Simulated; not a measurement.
# Pt3Pr, PBE: a self-consistent calculation at fixed positions

Program: an electronic-structure code (development build), plane waves with its own PAW datasets. The cell is a known structure type with other elements put in, at an estimated volume. It was generated, and needn't be a real material.

## Input

Lengths are in Å, energies in eV and positions fractional. Keys for the starting density, mixing and convergence are left out.

```yaml
crystal:
  lattice:
    - [4.298416, 0.0, 0.0]
    - [0.0, 4.298416, 0.0]
    - [0.0, 0.0, 4.298416]
  atoms:
    - { symbol: Pt, position: [0.0, 0.5, 0.5] }
    - { symbol: Pt, position: [0.5, 0.0, 0.5] }
    - { symbol: Pt, position: [0.5, 0.5, 0.0] }
    - { symbol: Pr, position: [0.0, 0.0, 0.0] }
kpoints:
  mp_grid: { grid: [4, 4, 4], shift: [0.0, 0.0, 0.0] }
magnetization:
  spin_polarized: false
scf:
  occupations: { method: fermi_dirac }
  lower_state_search: "off"
hamiltonian:
  pseudopotentials: { kind: paw }
  xc: pbe
basis:
  ecutwfc: 420
```

## Result

- Free energy: -44506.5336 eV per cell, -11126.6334 eV per atom (its zero depends on the PAW datasets)
- Energy extrapolated to zero smearing: -44506.3182 eV per cell
- Valence electrons: 67
- k-points at the start of the run: 10
- Spin: not polarised

Electrons near each atom are the smooth valence density's integral over a sphere (radii in Å: Pt 1.40, Pr 1.40). The spheres may overlap, only waves up to 11 Å⁻¹ are summed, and the values aren't ionic charges.

| Atom | Electrons |
|---|---|
| Pt 1 | 16.82 |
| Pt 2 | 16.82 |
| Pt 3 | 16.82 |
| Pr 4 | 10.48 |

Long-wave Fourier components of the smooth valence density, as its integral over the cell times exp(-iG·r), in electrons:

| h k l | d, Å | Re | Im |
|---|---|---|---|
| 0 0 1 | 4.298 | -5.65 | 0.00 |
| 0 1 0 | 4.298 | -5.65 | 0.00 |
| 1 0 0 | 4.298 | -5.65 | 0.00 |
| 0 1 1 | 3.039 | -5.33 | 0.00 |
| 0 1 -1 | 3.039 | -5.33 | 0.00 |
| 1 0 1 | 3.039 | -5.33 | 0.00 |
| 1 0 -1 | 3.039 | -5.33 | 0.00 |
| 1 1 0 | 3.039 | -5.33 | 0.00 |
| 1 -1 0 | 3.039 | -5.33 | 0.00 |
| 1 1 1 | 2.482 | 30.4 | 0.00 |
| 1 1 -1 | 2.482 | 30.4 | 0.00 |
| 1 -1 1 | 2.482 | 30.4 | 0.00 |
| 1 -1 -1 | 2.482 | 30.4 | 0.00 |
| 0 0 2 | 2.149 | 24.4 | 0.00 |

This state isn't known to be the ground state.
